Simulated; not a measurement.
# Te3SOs2Sc12, PBE: a self-consistent calculation at fixed positions

Program: an electronic-structure code (development build), plane waves with its own PAW datasets. The cell is a crystal's, with a point defect. It was generated, and needn't be a real material.

## Input

Lengths are in Å, energies in eV and positions fractional. Keys for the starting density, mixing and convergence are left out.

```yaml
crystal:
  lattice:
    - [7.772023, -0.01083, -0.00763]
    - [-3.895391, 6.730108, -0.015733]
    - [-0.007731, -0.022871, 7.929133]
  atoms:
    - { symbol: Te, position: [0.336849, 0.655821, 0.998102] }
    - { symbol: Te, position: [0.343199, 0.688709, 0.497765] }
    - { symbol: S, position: [0.668272, 0.334255, 0.997752] }
    - { symbol: Te, position: [0.661382, 0.33712, 0.498936] }
    - { symbol: Os, position: [0.988138, 0.98854, 0.253695] }
    - { symbol: Os, position: [0.991774, 0.986589, 0.751999] }
    - { symbol: Sc, position: [0.609021, 0.988578, 0.257668] }
    - { symbol: Sc, position: [0.614433, 0.990382, 0.74647] }
    - { symbol: Sc, position: [0.389274, 0.374425, 0.233519] }
    - { symbol: Sc, position: [0.391428, 0.38818, 0.757585] }
    - { symbol: Sc, position: [0.003259, 0.619537, 0.237937] }
    - { symbol: Sc, position: [0.991587, 0.596324, 0.741436] }
    - { symbol: Sc, position: [0.238792, 0.003138, 0.008434] }
    - { symbol: Sc, position: [0.252453, 0.013352, 0.503095] }
    - { symbol: Sc, position: [0.737549, 0.767325, 0.998946] }
    - { symbol: Sc, position: [0.777093, 0.782329, 0.506843] }
    - { symbol: Sc, position: [0.010131, 0.242343, 0.998624] }
    - { symbol: Sc, position: [0.020171, 0.241008, 0.498714] }
kpoints:
  mp_grid: { grid: [3, 3, 3], shift: [0.0, 0.0, 0.0] }
magnetization:
  spin_polarized: false
scf:
  occupations: { method: fermi_dirac, width: 0.0219 }
  lower_state_search: "off"
hamiltonian:
  pseudopotentials: { kind: paw }
  xc: pbe
basis:
  ecutwfc: 420
```

## Result

- Free energy: -70252.7446 eV per cell, -3902.9303 eV per atom (its zero depends on the PAW datasets)
- Energy extrapolated to zero smearing: -70252.7317 eV per cell
- Valence electrons: 218
- k-points at the start of the run: 14
- Spin: not polarised

Electrons near each atom are the smooth valence density's integral over a sphere (radii in Å: Te 1.40, S 1.32, Os 1.40, Sc 1.40). The spheres may overlap, only waves up to 11 Å⁻¹ are summed, and the values aren't ionic charges.

| Atom | Electrons |
|---|---|
| Te 1 | 14.27 |
| Te 2 | 14.24 |
| S 3 | 5.19 |
| Te 4 | 14.22 |
| Os 5 | 14.90 |
| Os 6 | 14.89 |
| Sc 7 | 9.46 |
| Sc 8 | 9.46 |
| Sc 9 | 9.44 |
| Sc 10 | 9.43 |
| Sc 11 | 9.40 |
| Sc 12 | 9.39 |
| Sc 13 | 9.58 |
| Sc 14 | 9.64 |
| Sc 15 | 9.66 |
| Sc 16 | 9.78 |
| Sc 17 | 9.59 |
| Sc 18 | 9.61 |

Long-wave Fourier components of the smooth valence density, as its integral over the cell times exp(-iG·r), in electrons:

| h k l | d, Å | Re | Im |
|---|---|---|---|
| 0 0 1 | 7.929 | -8.45 | 0.18 |
| 1 -1 0 | 6.737 | 20.0 | 9.00 |
| 0 1 0 | 6.725 | 18.9 | 9.63 |
| 1 0 0 | 6.721 | 13.8 | -7.12 |
| 0 1 -1 | 5.143 | -0.62 | 7.41 |
| 1 0 -1 | 5.139 | 4.59 | -8.16 |
| 1 -1 1 | 5.137 | 5.27 | 9.84 |
| 1 -1 -1 | 5.131 | 7.56 | 9.36 |
| 1 0 1 | 5.115 | 1.82 | -7.79 |
| 0 1 1 | 5.114 | -0.63 | 4.25 |
| 0 0 2 | 3.965 | 15.4 | -2.20 |
| 1 -2 0 | 3.888 | 33.2 | 9.72 |
| 2 -1 0 | 3.886 | 25.5 | -5.05 |
| 1 1 0 | 3.879 | 22.0 | 7.54 |

This state isn't known to be the ground state.
